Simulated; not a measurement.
# O, r2SCAN: a self-consistent calculation at fixed positions

Program: an electronic-structure code (development build), plane waves with its own PAW datasets. The system is an isolated atom, molecule or cluster in a periodic box.

## Input

Lengths are in Å, energies in eV and positions fractional. Keys for the starting density, mixing and convergence are left out.

```yaml
crystal:
  lattice:
    - [7.89433, 0.0, 0.0]
    - [0.0, 7.88671, 0.0]
    - [0.0, 0.0, 7.745232]
  atoms:
    - { symbol: O, position: [0.5, 0.5, 0.5], spin: 2.0 }
kpoints:
  mp_grid: { grid: [1, 1, 1], shift: [0.0, 0.0, 0.0] }
magnetization:
  spin_polarized: true
scf:
  occupations: { method: fermi_dirac }
hamiltonian:
  pseudopotentials: { kind: paw }
  xc: r2scan
basis:
  ecutwfc: 500
```

## Result

- Free energy: -563.1421 eV per cell, -563.1421 eV per atom (its zero depends on the PAW datasets)
- Energy extrapolated to zero smearing: -563.1421 eV per cell
- Valence electrons: 6
- k-points at the start of the run: 1 (the crystal's symmetry wasn't imposed)
- Spin: collinear
- Total spin moment of the cell: about 2.0 μB

Electrons near each atom are the smooth valence density's integral over a sphere (radii in Å: O 0.95). The spheres may overlap, only waves up to 11 Å⁻¹ are summed, and the values aren't ionic charges. The spin moments are the program's own, from other spheres that don't overlap.

| Atom | Electrons | Spin moment, μB |
|---|---|---|
| O 1 | 5.04 | 2.00 |

Long-wave Fourier components of the smooth valence density, as its integral over the cell times exp(-iG·r), in electrons:

| h k l | d, Å | Re | Im |
|---|---|---|---|
| 1 0 0 | 7.894 | -5.66 | 0.00 |
| 0 1 0 | 7.887 | -5.68 | 0.00 |
| 0 0 1 | 7.745 | -5.67 | 0.00 |
| 1 1 0 | 5.579 | 5.42 | 0.00 |
| 1 -1 0 | 5.579 | 5.32 | 0.00 |
| 1 0 1 | 5.529 | 5.31 | 0.00 |
| 1 0 -1 | 5.529 | 5.41 | 0.00 |
| 0 1 1 | 5.526 | 5.42 | 0.00 |
| 0 1 -1 | 5.526 | 5.35 | 0.00 |
| 1 1 1 | 4.527 | -5.12 | 0.00 |
| 1 1 -1 | 4.527 | -5.16 | 0.00 |
| 1 -1 1 | 4.527 | -4.97 | 0.00 |
| 1 -1 -1 | 4.527 | -5.13 | 0.00 |
| 2 0 0 | 3.947 | 4.80 | 0.00 |

This state isn't known to be the ground state.
